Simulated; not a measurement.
# S4Nb2Na2, PBE with spin-orbit coupling: a self-consistent calculation at fixed positions

Program: an electronic-structure code (development build), plane waves with its own PAW datasets. The cell is strained, with displaced atoms. It was generated, and needn't be a real material.

## Input

Lengths are in Å, energies in eV and positions fractional. Keys for the starting density, mixing and convergence are left out.

```yaml
crystal:
  lattice:
    - [1.644929, 2.929318, 0.018662]
    - [-1.583735, 2.893988, 0.043591]
    - [-0.107537, 0.155044, 14.045886]
  atoms:
    - { symbol: S, position: [0.318301, 0.413046, 0.135451] }
    - { symbol: S, position: [0.738075, 0.65996, 0.661175] }
    - { symbol: S, position: [0.398112, 0.296624, 0.361751] }
    - { symbol: S, position: [0.653582, 0.656924, 0.858443] }
    - { symbol: Nb, position: [0.038897, 0.966883, 0.247632], spin: 1, spin_axis: [-0.00766, 0.01104, 0.99991] }
    - { symbol: Nb, position: [0.943983, 0.02288, 0.752296], spin: 1, spin_axis: [-0.00766, 0.01104, 0.99991] }
    - { symbol: Na, position: [0.04854, 0.977117, 0.999734] }
    - { symbol: Na, position: [0.056404, 0.981612, 0.504449] }
kpoints:
  mp_grid: { grid: [6, 6, 2], shift: [0.0, 0.5, 0.0] }
magnetization:
  noncollinear: true
  spin_orbit: true
scf:
  occupations: { method: fermi_dirac }
hamiltonian:
  pseudopotentials: { kind: paw_fr }
  xc: pbe
basis:
  ecutwfc: 420
```

## Result

- Free energy: -15694.7040 eV per cell, -1961.8380 eV per atom (its zero depends on the PAW datasets)
- Energy extrapolated to zero smearing: -15694.7011 eV per cell
- Valence electrons: 68
- k-points at the start of the run: 72
- Spin: spinor wavefunctions, with every site's spin moment under 0.01 μB

Electrons near each atom are the smooth valence density's integral over a sphere (radii in Å: S 1.32, Nb 1.40, Na 1.40). The spheres may overlap, only waves up to 11 Å⁻¹ are summed, and the values aren't ionic charges.

| Atom | Electrons |
|---|---|
| S 1 | 5.66 |
| S 2 | 5.98 |
| S 3 | 5.57 |
| S 4 | 5.68 |
| Nb 5 | 11.62 |
| Nb 6 | 12.12 |
| Na 7 | 8.50 |
| Na 8 | 8.37 |

Long-wave Fourier components of the smooth valence density, as the integral over the cell of the density times exp(-iG·r), in electrons:

| h k l | d, Å | Re | Im |
|---|---|---|---|
| 0 0 1 | 14.042 | 1.04 | 0.90 |
| 0 0 2 | 7.021 | -11.0 | -0.05 |
| 0 0 3 | 4.681 | -0.23 | -1.53 |
| 0 0 4 | 3.510 | 18.3 | 0.34 |
| 1 1 0 | 2.911 | 21.8 | -0.51 |
| 1 1 1 | 2.863 | 6.21 | -1.46 |
| 1 0 0 | 2.849 | 20.1 | -2.74 |
| 1 1 -1 | 2.838 | -3.84 | 1.40 |
| 0 0 5 | 2.808 | -0.62 | 0.79 |
| 0 1 0 | 2.797 | 19.9 | 2.61 |
| 1 0 -1 | 2.794 | 9.84 | -1.27 |
| 1 0 1 | 2.791 | -9.61 | 0.78 |
| 0 1 1 | 2.756 | -4.36 | 1.28 |
| 0 1 -1 | 2.731 | 2.52 | 0.68 |

This state isn't known to be the ground state.
